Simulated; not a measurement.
# Ca2Ir2O6, PBE: a self-consistent calculation at fixed positions

Program: an electronic-structure code (development build), plane waves with its own PAW datasets. The cell is strained, with displaced atoms. It was generated, and needn't be a real material.

## Input

Lengths are in Å, energies in eV and positions fractional. Keys for the starting density, mixing and convergence are left out.

```yaml
crystal:
  lattice:
    - [2.957482, -0.050352, -0.042556]
    - [1.558062, -4.958669, 0.003687]
    - [0.099037, 0.03688, -7.301972]
  atoms:
    - { symbol: Ca, position: [0.215085, 0.484851, 0.748168] }
    - { symbol: Ca, position: [0.672206, 0.518479, 0.244104] }
    - { symbol: Ir, position: [0.021289, 0.99917, 9.9e-05] }
    - { symbol: Ir, position: [0.008778, 0.003331, 0.469298] }
    - { symbol: O, position: [0.87747, 0.158379, 0.764536] }
    - { symbol: O, position: [0.04384, 0.839156, 0.248986] }
    - { symbol: O, position: [0.597917, 0.750779, 0.950892] }
    - { symbol: O, position: [0.380348, 0.268783, 0.457983] }
    - { symbol: O, position: [0.390235, 0.250479, 0.038573] }
    - { symbol: O, position: [0.617183, 0.765904, 0.551075] }
kpoints:
  mp_grid: { grid: [6, 4, 3], shift: [0.5, 0.0, 0.0] }
magnetization:
  spin_polarized: false
scf:
  occupations: { method: fermi_dirac }
  lower_state_search: "off"
hamiltonian:
  pseudopotentials: { kind: paw }
  xc: pbe
basis:
  ecutwfc: 420
```

## Result

- Free energy: -30907.9742 eV per cell, -3090.7974 eV per atom (its zero depends on the PAW datasets)
- Energy extrapolated to zero smearing: -30907.8849 eV per cell
- Valence electrons: 90
- k-points at the start of the run: 36
- Spin: not polarised

Electrons near each atom are the smooth valence density's integral over a sphere (radii in Å: Ca 1.40, Ir 1.40, O 0.95). The spheres may overlap, only waves up to 11 Å⁻¹ are summed, and the values aren't ionic charges.

| Atom | Electrons |
|---|---|
| Ca 1 | 8.82 |
| Ca 2 | 8.87 |
| Ir 3 | 17.11 |
| Ir 4 | 16.89 |
| O 5 | 5.78 |
| O 6 | 5.93 |
| O 7 | 5.85 |
| O 8 | 5.78 |
| O 9 | 5.82 |
| O 10 | 5.75 |

Long-wave Fourier components of the smooth valence density, as its integral over the cell times exp(-iG·r), in electrons:

| h k l | d, Å | Re | Im |
|---|---|---|---|
| 0 0 1 | 7.300 | 1.13 | -2.21 |
| 0 1 0 | 4.931 | 17.5 | -0.07 |
| 0 1 -1 | 4.107 | -3.93 | 1.94 |
| 0 1 1 | 4.066 | 4.76 | -2.02 |
| 0 0 2 | 3.650 | 15.8 | 4.60 |
| 0 1 -2 | 2.949 | 23.7 | -4.86 |
| 0 1 2 | 2.919 | 25.6 | 3.13 |
| 1 1 0 | 2.857 | 15.3 | 0.55 |
| 1 0 0 | 2.805 | 11.0 | -0.72 |
| 1 1 1 | 2.683 | -1.58 | -6.12 |
| 1 0 1 | 2.645 | 2.17 | -0.04 |
| 1 1 -1 | 2.639 | 3.53 | 3.14 |
| 1 0 -1 | 2.593 | -2.52 | -0.71 |
| 0 2 0 | 2.466 | 6.40 | 1.23 |

This state isn't known to be the ground state.
